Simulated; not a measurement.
# In2PbTe4, PBE: a self-consistent calculation at fixed positions

Program: an electronic-structure code (development build), plane waves with its own PAW datasets. The cell is a known structure type with other elements put in, at an estimated volume. It was generated, and needn't be a real material.

## Input

Lengths are in Å, energies in eV and positions fractional. Keys for the starting density, mixing and convergence are left out.

```yaml
crystal:
  lattice:
    - [0.0, 6.236029, 0.0]
    - [6.236029, 0.0, 0.0]
    - [3.118014, 3.118014, -6.233991]
  atoms:
    - { symbol: In, position: [0.5, 0.5, 0.0] }
    - { symbol: In, position: [0.75, 0.25, 0.5] }
    - { symbol: Pb, position: [0.0, 0.0, 0.0] }
    - { symbol: Te, position: [0.375, 0.375, 0.75] }
    - { symbol: Te, position: [0.625, 0.125, 0.25] }
    - { symbol: Te, position: [0.875, 0.875, 0.75] }
    - { symbol: Te, position: [0.125, 0.625, 0.25] }
kpoints:
  mp_grid: { grid: [3, 3, 3], shift: [0.0, 0.0, 0.5] }
magnetization:
  spin_polarized: false
scf:
  occupations: { method: fermi_dirac, width: 0.0792 }
  lower_state_search: "off"
hamiltonian:
  pseudopotentials: { kind: paw }
  xc: pbe
basis:
  ecutwfc: 420
```

## Result

- Free energy: -51020.8426 eV per cell, -7288.6918 eV per atom (its zero depends on the PAW datasets)
- Energy extrapolated to zero smearing: -51020.8303 eV per cell
- Valence electrons: 104
- k-points at the start of the run: 6
- Spin: not polarised

Electrons near each atom are the smooth valence density's integral over a sphere (radii in Å: In 1.40, Pb 1.40, Te 1.40). The spheres may overlap, only waves up to 11 Å⁻¹ are summed, and the values aren't ionic charges.

| Atom | Electrons |
|---|---|
| In 1 | 11.60 |
| In 2 | 11.60 |
| Pb 3 | 12.34 |
| Te 4 | 14.27 |
| Te 5 | 14.27 |
| Te 6 | 14.27 |
| Te 7 | 14.27 |

Long-wave Fourier components of the smooth valence density, as its integral over the cell times exp(-iG·r), in electrons:

| h k l | d, Å | Re | Im |
|---|---|---|---|
| 0 0 1 | 6.234 | 11.7 | 0.00 |
| 0 1 0 | 5.577 | 0.55 | -10.7 |
| 0 1 1 | 5.577 | 0.55 | 10.7 |
| 1 0 0 | 5.577 | 0.55 | 10.7 |
| 1 0 1 | 5.577 | 0.55 | -10.7 |
| 1 -1 0 | 4.410 | 10.0 | 0.00 |
| 1 1 1 | 4.410 | 10.0 | 0.00 |
| 1 1 2 | 3.600 | 26.2 | -43.4 |
| 1 1 0 | 3.600 | 26.2 | 43.4 |
| 1 -1 1 | 3.600 | 26.2 | 43.4 |
| 1 -1 -1 | 3.600 | 26.2 | -43.4 |
| 0 1 -1 | 3.458 | 0.19 | 8.27 |
| 1 0 -1 | 3.458 | 0.19 | -8.27 |
| 0 1 2 | 3.458 | 0.19 | -8.27 |

This state isn't known to be the ground state.
